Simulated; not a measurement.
# Se3Pr2Rb2, PBE: a self-consistent calculation at fixed positions

Program: an electronic-structure code (development build), plane waves with its own PAW datasets. The cell is a crystal's, with a point defect. It was generated, and needn't be a real material.

## Input

Lengths are in Å, energies in eV and positions fractional. Keys for the starting density, mixing and convergence are left out.

```yaml
crystal:
  lattice:
    - [6.552564, 3.819137, 0.012737]
    - [-2.141993, 3.746052, 0.135789]
    - [-2.274554, 1.456208, 7.294756]
  atoms:
    - { symbol: Se, position: [0.114256, 0.702719, 0.687723] }
    - { symbol: Se, position: [0.657432, 0.126475, 0.673209] }
    - { symbol: Se, position: [0.874826, 0.321179, 0.294946] }
    - { symbol: Pr, position: [0.242852, 0.266346, 0.486305] }
    - { symbol: Pr, position: [0.737548, 0.699926, 0.532565] }
    - { symbol: Rb, position: [0.002125, 0.996873, 0.00428] }
    - { symbol: Rb, position: [0.497918, 0.475189, 0.007594] }
kpoints:
  mp_grid: { grid: [3, 5, 3], shift: [0.5, 0.0, 0.5] }
magnetization:
  spin_polarized: false
scf:
  occupations: { method: fermi_dirac }
  lower_state_search: "off"
hamiltonian:
  pseudopotentials: { kind: paw }
  xc: pbe
basis:
  ecutwfc: 420
```

## Result

- Free energy: -36817.3781 eV per cell, -5259.6254 eV per atom (its zero depends on the PAW datasets)
- Energy extrapolated to zero smearing: -36816.8280 eV per cell
- Valence electrons: 92
- k-points at the start of the run: 23
- Spin: not polarised

Electrons near each atom are the smooth valence density's integral over a sphere (radii in Å: Se 1.40, Pr 1.40, Rb 1.40). The spheres may overlap, only waves up to 11 Å⁻¹ are summed, and the values aren't ionic charges.

| Atom | Electrons |
|---|---|
| Se 1 | 15.15 |
| Se 2 | 15.39 |
| Se 3 | 15.09 |
| Pr 4 | 10.43 |
| Pr 5 | 10.66 |
| Rb 6 | 7.50 |
| Rb 7 | 7.48 |

Long-wave Fourier components of the smooth valence density, as its integral over the cell times exp(-iG·r), in electrons:

| h k l | d, Å | Re | Im |
|---|---|---|---|
| 1 0 0 | 7.474 | 13.3 | 13.1 |
| 0 0 1 | 7.218 | -23.2 | 13.3 |
| 1 0 -1 | 5.697 | -7.88 | 1.95 |
| 1 0 1 | 4.801 | 2.16 | -11.0 |
| 0 1 1 | 4.204 | -14.8 | 12.1 |
| 0 1 0 | 4.056 | -3.47 | -9.49 |
| 2 0 0 | 3.737 | -7.09 | -13.0 |
| 1 -1 -1 | 3.713 | 1.18 | 8.62 |
| 1 1 0 | 3.667 | 8.42 | 10.0 |
| 1 1 1 | 3.617 | -12.1 | -1.44 |
| 0 0 2 | 3.609 | -2.37 | -14.5 |
| 2 0 -1 | 3.575 | -7.61 | 12.0 |
| 1 0 -2 | 3.490 | -12.0 | -11.9 |
| 1 -1 0 | 3.470 | -10.2 | -1.46 |

This state isn't known to be the ground state.
